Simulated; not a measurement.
# Mg2As2Sr, a composed functional with spin-orbit coupling: a self-consistent calculation at fixed positions

Program: an electronic-structure code (development build), plane waves with its own PAW datasets. The cell is a known structure type with other elements put in, then strained and with its atoms displaced. It was generated, and needn't be a real material.

## Input

Lengths are in Å, energies in eV and positions fractional. Keys for the starting density, mixing and convergence are left out.

```yaml
crystal:
  lattice:
    - [4.47234, -0.012128, -0.001848]
    - [-2.246673, 3.849083, -0.023952]
    - [-0.003079, -0.047855, 7.341989]
  atoms:
    - { symbol: Mg, position: [0.369655, 0.708308, 0.654293] }
    - { symbol: Mg, position: [0.664967, 0.315533, 0.321767] }
    - { symbol: As, position: [0.276449, 0.554479, 0.261293] }
    - { symbol: As, position: [0.755199, 0.403494, 0.695893] }
    - { symbol: Sr, position: [0.110638, 0.04333, 0.97804] }
kpoints:
  mp_grid: { grid: [3, 3, 1], shift: [0, 0, 0] }
magnetization:
  noncollinear: true
  spin_orbit: true
scf:
  occupations: { method: fermi_dirac }
hamiltonian:
  pseudopotentials: { kind: paw_fr }
  xc:
    exchange: hjs_pbesol
    correlation: pbesol
    exx: { coeff: 0.208, omega: 0.19 }
basis:
  ecutwfc: 420
```

## Result

The hybrid ran on the mesh above. Its free energy and density were then corrected to a 5×5×3 mesh, by adding the change that a PBEsol run showed between the two meshes.

- Free energy: -16987.3926 eV per cell, -3397.4785 eV per atom (its zero depends on the PAW datasets)
- Valence electrons: 60
- k-points at the start of the run: 5
- Spin: spinor wavefunctions, with every site's spin moment under 0.01 μB

Electrons near each atom are the smooth valence density's integral over a sphere (radii in Å: Mg 1.40, As 1.40, Sr 1.40). The spheres may overlap, only waves up to 11 Å⁻¹ are summed, and the values aren't ionic charges.

| Atom | Electrons |
|---|---|
| Mg 1 | 9.03 |
| Mg 2 | 9.06 |
| As 3 | 14.23 |
| As 4 | 14.22 |
| Sr 5 | 8.05 |

Long-wave Fourier components of the smooth valence density, as the integral over the cell of the density times exp(-iG·r), in electrons:

| h k l | d, Å | Re | Im |
|---|---|---|---|
| 0 0 1 | 7.341 | -6.52 | -0.32 |
| 1 -1 0 | 3.875 | -12.3 | 0.01 |
| 1 0 0 | 3.856 | -6.26 | -2.65 |
| 0 1 0 | 3.843 | -20.1 | -3.97 |
| 0 0 2 | 3.671 | -22.3 | -5.16 |
| 1 -1 1 | 3.435 | 20.1 | -3.89 |
| 1 0 -1 | 3.424 | 19.1 | -7.95 |
| 0 1 -1 | 3.423 | 13.5 | -4.30 |
| 1 -1 -1 | 3.418 | 2.43 | 2.02 |
| 1 0 1 | 3.404 | -1.93 | -4.05 |
| 0 1 1 | 3.386 | 8.75 | 2.93 |
| 1 -1 2 | 2.672 | 17.3 | 1.00 |
| 0 1 -2 | 2.672 | 13.1 | -2.62 |
| 1 0 -2 | 2.668 | 9.35 | -4.45 |

This state isn't known to be the ground state.
